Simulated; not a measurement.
# Hg3Sr3O6NaS, a composed functional: a self-consistent calculation at fixed positions

Program: an electronic-structure code (development build), plane waves with its own PAW datasets. The cell is a stack of two films. It was generated, and needn't be a real material.

## Input

Lengths are in Å, energies in eV and positions fractional. Keys for the starting density, mixing and convergence are left out.

```yaml
crystal:
  lattice:
    - [3.938341, 0.006905, 0.014246]
    - [-1.96319, 3.406104, 0.007525]
    - [0.081749, 0.09706, 22.501565]
  atoms:
    - { symbol: Hg, position: [0.721531, 0.003488, 0.228775] }
    - { symbol: Hg, position: [0.283375, 0.432806, 0.776873] }
    - { symbol: Hg, position: [0.948075, 0.697605, 0.50173] }
    - { symbol: Sr, position: [0.702466, 0.058387, 0.647553] }
    - { symbol: Sr, position: [0.304003, 0.42955, 0.363815] }
    - { symbol: Sr, position: [0.908972, 0.674774, 0.093085] }
    - { symbol: O, position: [0.940135, 0.682895, 0.583922] }
    - { symbol: O, position: [0.651955, 0.060627, 0.317497] }
    - { symbol: O, position: [0.343646, 0.461163, 0.038648] }
    - { symbol: O, position: [0.99663, 0.691305, 0.419711] }
    - { symbol: O, position: [0.317896, 0.466108, 0.685711] }
    - { symbol: O, position: [0.657781, 0.068364, 0.143513] }
    - { symbol: Na, position: [0.528767, 0.910483, 0.946307] }
    - { symbol: S, position: [0.882482, 0.511445, 0.876971] }
kpoints:
  mp_grid: { grid: [5, 5, 1], shift: [0.0, 0.0, 0.5] }
magnetization:
  spin_polarized: false
scf:
  occupations: { method: fermi_dirac }
  lower_state_search: "off"
hamiltonian:
  pseudopotentials: { kind: paw }
  xc: { exchange: { pbe: 0.5, rpw86: 0.5 }, correlation: lyp }
basis:
  ecutwfc: 420
```

## Result

- Free energy: -58038.5104 eV per cell, -4145.6079 eV per atom (its zero depends on the PAW datasets)
- Energy extrapolated to zero smearing: -58038.3819 eV per cell
- Valence electrons: 141
- k-points at the start of the run: 13
- Spin: not polarised

Electrons near each atom are the smooth valence density's integral over a sphere (radii in Å: Hg 1.40, Sr 1.40, O 0.95, Na 1.40, S 1.32). The spheres may overlap, only waves up to 11 Å⁻¹ are summed, and the values aren't ionic charges.

| Atom | Electrons |
|---|---|
| Hg 1 | 18.74 |
| Hg 2 | 18.48 |
| Hg 3 | 19.18 |
| Sr 4 | 8.18 |
| Sr 5 | 8.13 |
| Sr 6 | 8.14 |
| O 7 | 5.70 |
| O 8 | 5.62 |
| O 9 | 5.48 |
| O 10 | 5.73 |
| O 11 | 5.65 |
| O 12 | 5.64 |
| Na 13 | 8.30 |
| S 14 | 5.07 |

Long-wave Fourier components of the smooth valence density, as its integral over the cell times exp(-iG·r), in electrons:

| h k l | d, Å | Re | Im |
|---|---|---|---|
| 0 0 1 | 22.500 | -11.0 | -3.75 |
| 0 0 2 | 11.250 | -8.74 | -4.77 |
| 0 0 3 | 7.500 | -10.0 | -4.25 |
| 0 0 4 | 5.625 | 14.7 | -0.25 |
| 0 0 5 | 4.500 | -0.93 | 1.68 |
| 0 0 6 | 3.750 | -3.55 | 3.51 |
| 1 0 0 | 3.415 | 3.48 | 12.2 |
| 0 1 0 | 3.409 | -7.14 | 14.4 |
| 1 -1 0 | 3.405 | -4.59 | 18.9 |
| 1 0 1 | 3.382 | 4.12 | -2.40 |
| 0 1 1 | 3.375 | 10.5 | -40.6 |
| 1 0 -1 | 3.372 | -50.2 | -2.54 |
| 1 -1 1 | 3.368 | -1.29 | 32.0 |
| 0 1 -1 | 3.367 | 3.47 | 15.4 |

This state isn't known to be the ground state.
